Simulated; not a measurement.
# YbGe2Al2, PBE +U: a self-consistent calculation at fixed positions

Program: an electronic-structure code (development build), plane waves with its own PAW datasets. The cell is strained, with displaced atoms. It was generated, and needn't be a real material.

## Input

Lengths are in Å, energies in eV and positions fractional. Keys for the starting density, mixing and convergence are left out.

```yaml
crystal:
  lattice:
    - [2.104937, 3.626579, 0.009319]
    - [-2.158703, 3.65762, 0.089677]
    - [-0.135665, 0.096492, 6.969798]
  atoms:
    - { symbol: Yb, position: [0.074447, 0.05577, 0.969611] }
    - { symbol: Ge, position: [0.349081, 0.288074, 0.74031] }
    - { symbol: Ge, position: [0.627166, 0.636921, 0.275812] }
    - { symbol: Al, position: [0.3895, 0.314623, 0.391648] }
    - { symbol: Al, position: [0.704253, 0.609033, 0.624857] }
kpoints:
  mp_grid: { grid: [5, 5, 3], shift: [0.5, 0.0, 0.0] }
magnetization:
  spin_polarized: true
scf:
  occupations: { method: fermi_dirac }
hamiltonian:
  pseudopotentials: { kind: paw }
  xc: pbe
  hubbard:
    projectors: all-electron-ortho-atomic
    sites: [{ species: Yb, l: f, u_eff: 6.35 }]
basis:
  ecutwfc: 420
```

## Result

- Free energy: -23459.4954 eV per cell, -4691.8991 eV per atom (its zero depends on the PAW datasets)
- Energy extrapolated to zero smearing: -23459.4815 eV per cell
- Valence electrons: 58
- k-points at the start of the run: 38
- Spin: collinear, with every site's spin moment under 0.01 μB

Electrons near each atom are the smooth valence density's integral over a sphere (radii in Å: Yb 1.40, Ge 1.40, Al 1.40). The spheres may overlap, only waves up to 11 Å⁻¹ are summed, and the values aren't ionic charges.

| Atom | Electrons |
|---|---|
| Yb 1 | 22.23 |
| Ge 2 | 13.40 |
| Ge 3 | 13.25 |
| Al 4 | 2.29 |
| Al 5 | 2.24 |

Eigenvalues of the Hubbard occupation matrices (spin up; spin down):

- Yb 1 4f: 0.99 0.99 0.99 0.99 1.00 1.00 1.00; 0.99 0.99 0.99 0.99 1.00 1.00 1.00

Long-wave Fourier components of the smooth valence density, as its integral over the cell times exp(-iG·r), in electrons:

| h k l | d, Å | Re | Im |
|---|---|---|---|
| 0 0 1 | 6.964 | 15.4 | 4.46 |
| 0 1 0 | 3.700 | 6.44 | -8.95 |
| 1 0 0 | 3.655 | 1.45 | -9.02 |
| 1 1 0 | 3.641 | 3.86 | -15.9 |
| 0 0 2 | 3.482 | -3.73 | 8.81 |
| 0 1 1 | 3.333 | 36.2 | 0.74 |
| 1 1 1 | 3.263 | -2.07 | -14.9 |
| 1 0 -1 | 3.262 | 0.96 | -12.7 |
| 1 0 1 | 3.212 | 33.2 | -4.23 |
| 0 1 -1 | 3.206 | -0.29 | -13.3 |
| 1 1 -1 | 3.191 | 26.6 | -7.57 |
| 0 1 2 | 2.597 | 19.7 | 1.17 |
| 1 1 2 | 2.551 | 23.2 | -4.09 |
| 1 0 -2 | 2.546 | 23.2 | -8.62 |

This state isn't known to be the ground state.
